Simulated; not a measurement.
# Au4Ba2P8, PBE: a self-consistent calculation at fixed positions

Program: an electronic-structure code (development build), plane waves with its own PAW datasets. The cell is strained, with displaced atoms. It was generated, and needn't be a real material.

## Input

Lengths are in Å, energies in eV and positions fractional. Keys for the starting density, mixing and convergence are left out.

```yaml
crystal:
  lattice:
    - [-3.1806, 4.281913, 0.00796]
    - [3.215857, 0.045523, 10.655835]
    - [3.233298, 4.320645, 0.013275]
  atoms:
    - { symbol: Au, position: [0.32337, 0.587569, 0.920148] }
    - { symbol: Au, position: [0.928076, 0.927304, 0.318508] }
    - { symbol: Au, position: [0.679062, 0.413503, 0.061067] }
    - { symbol: Au, position: [0.034884, 0.084049, 0.702814] }
    - { symbol: Ba, position: [0.119835, 0.247543, 0.112197] }
    - { symbol: Ba, position: [0.870109, 0.749401, 0.854307] }
    - { symbol: P, position: [0.116784, 0.598994, 0.386844] }
    - { symbol: P, position: [0.487361, 0.605662, 0.527933] }
    - { symbol: P, position: [0.495954, 0.904874, 0.471639] }
    - { symbol: P, position: [0.396942, 0.900895, 0.116191] }
    - { symbol: P, position: [0.87367, 0.405825, 0.602986] }
    - { symbol: P, position: [0.522364, 0.404229, 0.519144] }
    - { symbol: P, position: [0.485478, 0.093508, 0.515806] }
    - { symbol: P, position: [0.530026, 0.085128, 0.899944] }
kpoints:
  mp_grid: { grid: [4, 2, 4], shift: [0.0, 0.0, 0.0] }
magnetization:
  spin_polarized: false
scf:
  occupations: { method: fermi_dirac }
  lower_state_search: "off"
hamiltonian:
  pseudopotentials: { kind: paw }
  xc: pbe
basis:
  ecutwfc: 420
```

## Result

- Free energy: -70546.1128 eV per cell, -5039.0081 eV per atom (its zero depends on the PAW datasets)
- Energy extrapolated to zero smearing: -70546.0902 eV per cell
- Valence electrons: 136
- k-points at the start of the run: 20
- Spin: not polarised

Electrons near each atom are the smooth valence density's integral over a sphere (radii in Å: Au 1.40, Ba 1.40, P 1.39). The spheres may overlap, only waves up to 11 Å⁻¹ are summed, and the values aren't ionic charges.

| Atom | Electrons |
|---|---|
| Au 1 | 18.28 |
| Au 2 | 18.09 |
| Au 3 | 18.00 |
| Au 4 | 17.97 |
| Ba 5 | 7.40 |
| Ba 6 | 7.39 |
| P 7 | 4.67 |
| P 8 | 5.42 |
| P 9 | 5.21 |
| P 10 | 4.97 |
| P 11 | 4.94 |
| P 12 | 4.96 |
| P 13 | 4.99 |
| P 14 | 4.94 |

Long-wave Fourier components of the smooth valence density, as its integral over the cell times exp(-iG·r), in electrons:

| h k l | d, Å | Re | Im |
|---|---|---|---|
| 0 1 0 | 10.653 | 1.41 | -0.34 |
| 0 2 0 | 5.327 | 29.2 | -1.55 |
| 0 1 1 | 5.031 | -22.4 | -4.39 |
| 0 0 1 | 5.021 | 12.3 | 3.70 |
| 1 0 0 | 4.973 | 9.90 | 2.38 |
| 1 -1 0 | 4.969 | 22.9 | 3.05 |
| 1 0 1 | 4.301 | -1.30 | -1.99 |
| 0 2 1 | 4.189 | 29.7 | -1.61 |
| 0 1 -1 | 4.172 | -27.2 | 0.34 |
| 1 1 0 | 4.152 | 32.5 | -0.53 |
| 1 -2 0 | 4.146 | 30.5 | 3.85 |
| 1 1 1 | 3.995 | 16.5 | -0.17 |
| 1 -1 1 | 3.981 | -16.7 | 0.25 |
| 0 3 0 | 3.551 | 5.14 | -0.65 |

This state isn't known to be the ground state.
